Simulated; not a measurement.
# As4Te6, BLYP: a self-consistent calculation at fixed positions

Program: an electronic-structure code (development build), plane waves with its own PAW datasets. The cell is strained, with displaced atoms. It was generated, and needn't be a real material.

## Input

Lengths are in Å, energies in eV and positions fractional. Keys for the starting density, mixing and convergence are left out.

```yaml
crystal:
  lattice:
    - [0.004848, 4.112062, -0.035163]
    - [7.326792, -2.047373, 0.053892]
    - [0.84978, 0.087309, -10.027024]
  atoms:
    - { symbol: As, position: [0.193236, 0.410584, 0.868324] }
    - { symbol: As, position: [0.773796, 0.594666, 0.148684] }
    - { symbol: As, position: [0.610473, 0.23046, 0.560417] }
    - { symbol: As, position: [0.417827, 0.768056, 0.436168] }
    - { symbol: Te, position: [0.046652, 0.060982, 0.701537] }
    - { symbol: Te, position: [0.955921, 0.941462, 0.285512] }
    - { symbol: Te, position: [0.762957, 0.556418, 0.662923] }
    - { symbol: Te, position: [0.250531, 0.442602, 0.346933] }
    - { symbol: Te, position: [0.392366, 0.750256, 0.964415] }
    - { symbol: Te, position: [0.636719, 0.275466, 0.016884] }
kpoints:
  mp_grid: { grid: [5, 3, 2], shift: [0.0, 0.5, 0.0] }
magnetization:
  spin_polarized: false
scf:
  occupations: { method: fermi_dirac }
  lower_state_search: "off"
hamiltonian:
  pseudopotentials: { kind: paw }
  xc: blyp
basis:
  ecutwfc: 420
```

## Result

- Free energy: -61449.2136 eV per cell, -6144.9214 eV per atom (its zero depends on the PAW datasets)
- Energy extrapolated to zero smearing: -61449.1922 eV per cell
- Valence electrons: 156
- k-points at the start of the run: 16
- Spin: not polarised

Electrons near each atom are the smooth valence density's integral over a sphere (radii in Å: As 1.40, Te 1.40). The spheres may overlap, only waves up to 11 Å⁻¹ are summed, and the values aren't ionic charges.

| Atom | Electrons |
|---|---|
| As 1 | 13.90 |
| As 2 | 13.78 |
| As 3 | 13.85 |
| As 4 | 13.84 |
| Te 5 | 14.06 |
| Te 6 | 14.06 |
| Te 7 | 14.08 |
| Te 8 | 14.10 |
| Te 9 | 14.05 |
| Te 10 | 14.14 |

Long-wave Fourier components of the smooth valence density, as its integral over the cell times exp(-iG·r), in electrons:

| h k l | d, Å | Re | Im |
|---|---|---|---|
| 0 0 1 | 10.030 | -2.92 | 0.70 |
| 0 1 0 | 7.306 | -22.3 | 0.33 |
| 0 1 1 | 6.142 | 6.65 | 0.38 |
| 0 1 -1 | 5.694 | -29.8 | 0.39 |
| 0 0 2 | 5.015 | 4.89 | 2.55 |
| 0 1 2 | 4.297 | -14.5 | -5.45 |
| 0 1 -2 | 3.989 | 2.16 | -0.84 |
| 1 0 0 | 3.959 | -6.70 | 3.58 |
| 1 -1 0 | 3.957 | 7.50 | 2.11 |
| 1 0 1 | 3.731 | 1.13 | 1.90 |
| 1 -1 -1 | 3.687 | -7.88 | 4.01 |
| 1 -1 1 | 3.675 | -2.25 | -4.51 |
| 0 2 0 | 3.653 | -1.59 | 2.82 |
| 1 0 -1 | 3.635 | -2.64 | -1.18 |

This state isn't known to be the ground state.
